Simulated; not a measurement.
# Li4Ca2, PBE: a self-consistent calculation at fixed positions

Program: an electronic-structure code (development build), plane waves with its own PAW datasets. The cell matches entry 1536964 of the Crystallography Open Database, at 1.001 times its volume per atom.

## Input

Lengths are in Å, energies in eV and positions fractional. Keys for the starting density, mixing and convergence are left out.

```yaml
crystal:
  lattice:
    - [0.0, 4.429082, 4.429082]
    - [4.429082, 0.0, 4.429082]
    - [4.429082, 4.429082, 0.0]
  atoms:
    - { symbol: Li, position: [0.625, 0.625, 0.625] }
    - { symbol: Li, position: [0.125, 0.625, 0.625] }
    - { symbol: Li, position: [0.625, 0.625, 0.125] }
    - { symbol: Li, position: [0.625, 0.125, 0.625] }
    - { symbol: Ca, position: [0.0, 0.0, 0.0] }
    - { symbol: Ca, position: [0.25, 0.25, 0.25] }
kpoints:
  mp_grid: { grid: [4, 4, 4], shift: [0.0, 0.0, 0.0] }
magnetization:
  spin_polarized: false
scf:
  occupations: { method: gaussian, width: 0.0879 }
  lower_state_search: "off"
hamiltonian:
  pseudopotentials: { kind: paw }
  xc: pbe
basis:
  ecutwfc: 420
```

## Result

- Free energy: -4452.5094 eV per cell, -742.0849 eV per atom (its zero depends on the PAW datasets)
- Energy extrapolated to zero smearing: -4452.5020 eV per cell
- Valence electrons: 32
- k-points at the start of the run: 8
- Spin: not polarised

Electrons near each atom are the smooth valence density's integral over a sphere (radii in Å: Li 1.40, Ca 1.40). The spheres may overlap, only waves up to 11 Å⁻¹ are summed, and the values aren't ionic charges.

| Atom | Electrons |
|---|---|
| Li 1 | 2.47 |
| Li 2 | 2.47 |
| Li 3 | 2.47 |
| Li 4 | 2.47 |
| Ca 5 | 8.30 |
| Ca 6 | 8.30 |

Long-wave Fourier components of the smooth valence density, as its integral over the cell times exp(-iG·r), in electrons:

| h k l | d, Å | Re | Im |
|---|---|---|---|
| 0 0 1 | 5.114 | 4.31 | -4.31 |
| 0 1 0 | 5.114 | 4.31 | -4.31 |
| 1 0 0 | 5.114 | 4.31 | -4.31 |
| 1 1 1 | 5.114 | 4.31 | 4.31 |
| 0 1 -1 | 3.132 | 11.4 | 0.00 |
| 1 0 -1 | 3.132 | 11.4 | 0.00 |
| 1 1 2 | 3.132 | 11.4 | 0.00 |
| 1 2 1 | 3.132 | 11.4 | 0.00 |
| 1 -1 0 | 3.132 | 11.4 | 0.00 |
| 2 1 1 | 3.132 | 11.4 | 0.00 |
| 1 2 2 | 2.671 | 7.44 | -7.44 |
| 2 1 2 | 2.671 | 7.44 | -7.44 |
| 0 1 2 | 2.671 | 7.44 | 7.44 |
| 0 2 1 | 2.671 | 7.44 | 7.44 |

This state isn't known to be the ground state.
